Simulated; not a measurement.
# ReBr6K2, PBE: a self-consistent calculation at fixed positions

Program: an electronic-structure code (development build), plane waves with its own PAW datasets. The cell matches entry 4124686 of the Crystallography Open Database, at 1.020 times its volume per atom.

## Input

Lengths are in Å, energies in eV and positions fractional. Keys for the starting density, mixing and convergence are left out.

```yaml
crystal:
  lattice:
    - [0.0, 5.256694, 5.256694]
    - [5.256694, 0.0, 5.256694]
    - [5.256694, 5.256694, 0.0]
  atoms:
    - { symbol: Re, position: [0.0, 0.0, 0.0] }
    - { symbol: Br, position: [0.761, 0.239, 0.239] }
    - { symbol: Br, position: [0.239, 0.761, 0.239] }
    - { symbol: Br, position: [0.239, 0.761, 0.761] }
    - { symbol: Br, position: [0.761, 0.239, 0.761] }
    - { symbol: Br, position: [0.239, 0.239, 0.761] }
    - { symbol: Br, position: [0.761, 0.761, 0.239] }
    - { symbol: K, position: [0.25, 0.25, 0.25] }
    - { symbol: K, position: [0.75, 0.75, 0.75] }
kpoints:
  mp_grid: { grid: [3, 3, 3], shift: [0.0, 0.0, 0.0] }
magnetization:
  spin_polarized: false
scf:
  occupations: { method: fermi_dirac }
  lower_state_search: "off"
hamiltonian:
  pseudopotentials: { kind: paw }
  xc: pbe
basis:
  ecutwfc: 420
```

## Result

- Free energy: -30651.0328 eV per cell, -3405.6703 eV per atom (its zero depends on the PAW datasets)
- Energy extrapolated to zero smearing: -30650.8860 eV per cell
- Valence electrons: 75
- k-points at the start of the run: 4
- Spin: not polarised

Electrons near each atom are the smooth valence density's integral over a sphere (radii in Å: Re 1.40, Br 1.40, K 1.40). The spheres may overlap, only waves up to 11 Å⁻¹ are summed, and the values aren't ionic charges.

| Atom | Electrons |
|---|---|
| Re 1 | 13.51 |
| Br 2 | 6.11 |
| Br 3 | 6.11 |
| Br 4 | 6.11 |
| Br 5 | 6.11 |
| Br 6 | 6.11 |
| Br 7 | 6.11 |
| K 8 | 7.78 |
| K 9 | 7.78 |

Long-wave Fourier components of the smooth valence density, as its integral over the cell times exp(-iG·r), in electrons:

| h k l | d, Å | Re | Im |
|---|---|---|---|
| 0 0 1 | 6.070 | 15.0 | 0.00 |
| 0 1 0 | 6.070 | 15.0 | 0.00 |
| 1 0 0 | 6.070 | 15.0 | 0.00 |
| 1 1 1 | 6.070 | 15.0 | 0.00 |
| 0 1 1 | 5.257 | 8.51 | 0.00 |
| 1 0 1 | 5.257 | 8.51 | 0.00 |
| 1 1 0 | 5.257 | 8.51 | 0.00 |
| 0 1 -1 | 3.717 | 13.8 | 0.00 |
| 1 0 -1 | 3.717 | 13.8 | 0.00 |
| 1 1 2 | 3.717 | 13.8 | 0.00 |
| 1 2 1 | 3.717 | 13.8 | 0.00 |
| 1 -1 0 | 3.717 | 13.8 | 0.00 |
| 2 1 1 | 3.717 | 13.8 | 0.00 |
| 0 1 2 | 3.170 | 8.17 | 0.00 |

This state isn't known to be the ground state.
